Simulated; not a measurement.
# La2Br3, r2SCAN: a self-consistent calculation at fixed positions

Program: an electronic-structure code (development build), plane waves with its own PAW datasets. The cell is a known structure type with other elements put in, at an estimated volume, with no exact symmetry. It was generated, and needn't be a real material.

## Input

Lengths are in Å, energies in eV and positions fractional. Keys for the starting density, mixing and convergence are left out.

```yaml
crystal:
  lattice:
    - [4.89215592, 0.0030118, -0.00466415]
    - [-2.4434695, 4.22480925, -0.00259797]
    - [-0.00726411, -0.00886548, 7.62654975]
  atoms:
    - { symbol: La, position: [0.337974, 0.65214, 0.250896] }
    - { symbol: La, position: [0.684533, 0.33415, 0.751175] }
    - { symbol: Br, position: [0.249029, 0.257023, 0.997444] }
    - { symbol: Br, position: [0.738492, 0.98728, 0.003128] }
    - { symbol: Br, position: [0.985507, 0.741046, 0.999814] }
kpoints:
  mp_grid: { grid: [4, 4, 3], shift: [0.0, 0.0, 0.5] }
magnetization:
  spin_polarized: false
scf:
  occupations: { method: fermi_dirac }
  lower_state_search: "off"
hamiltonian:
  pseudopotentials: { kind: paw }
  xc: r2scan
basis:
  ecutwfc: 500
```

## Result

- Free energy: -20898.9638 eV per cell, -4179.7928 eV per atom (its zero depends on the PAW datasets)
- Energy extrapolated to zero smearing: -20898.8790 eV per cell
- Valence electrons: 43
- k-points at the start of the run: 26
- Spin: not polarised

Electrons near each atom are the smooth valence density's integral over a sphere (radii in Å: La 1.40, Br 1.40). The spheres may overlap, only waves up to 11 Å⁻¹ are summed, and the values aren't ionic charges.

| Atom | Electrons |
|---|---|
| La 1 | 8.36 |
| La 2 | 8.36 |
| Br 3 | 7.03 |
| Br 4 | 7.15 |
| Br 5 | 7.12 |

Long-wave Fourier components of the smooth valence density, as its integral over the cell times exp(-iG·r), in electrons:

| h k l | d, Å | Re | Im |
|---|---|---|---|
| 0 0 1 | 7.627 | 18.2 | -0.02 |
| 1 0 0 | 4.236 | -1.71 | 0.79 |
| 1 -1 0 | 4.232 | -1.56 | 0.92 |
| 0 1 0 | 4.226 | -2.83 | 0.06 |
| 0 0 2 | 3.813 | 1.10 | 0.12 |
| 1 0 -1 | 3.708 | 12.8 | -0.30 |
| 1 -1 -1 | 3.701 | -5.67 | 1.17 |
| 0 1 -1 | 3.700 | -5.92 | -0.08 |
| 1 -1 1 | 3.700 | 13.1 | -0.85 |
| 1 0 1 | 3.699 | -6.07 | 1.10 |
| 0 1 1 | 3.693 | 12.3 | 0.53 |
| 1 0 -2 | 2.838 | 5.73 | -0.04 |
| 0 1 -2 | 2.834 | 5.84 | 0.52 |
| 1 -1 -2 | 2.833 | 5.83 | -0.30 |

This state isn't known to be the ground state.
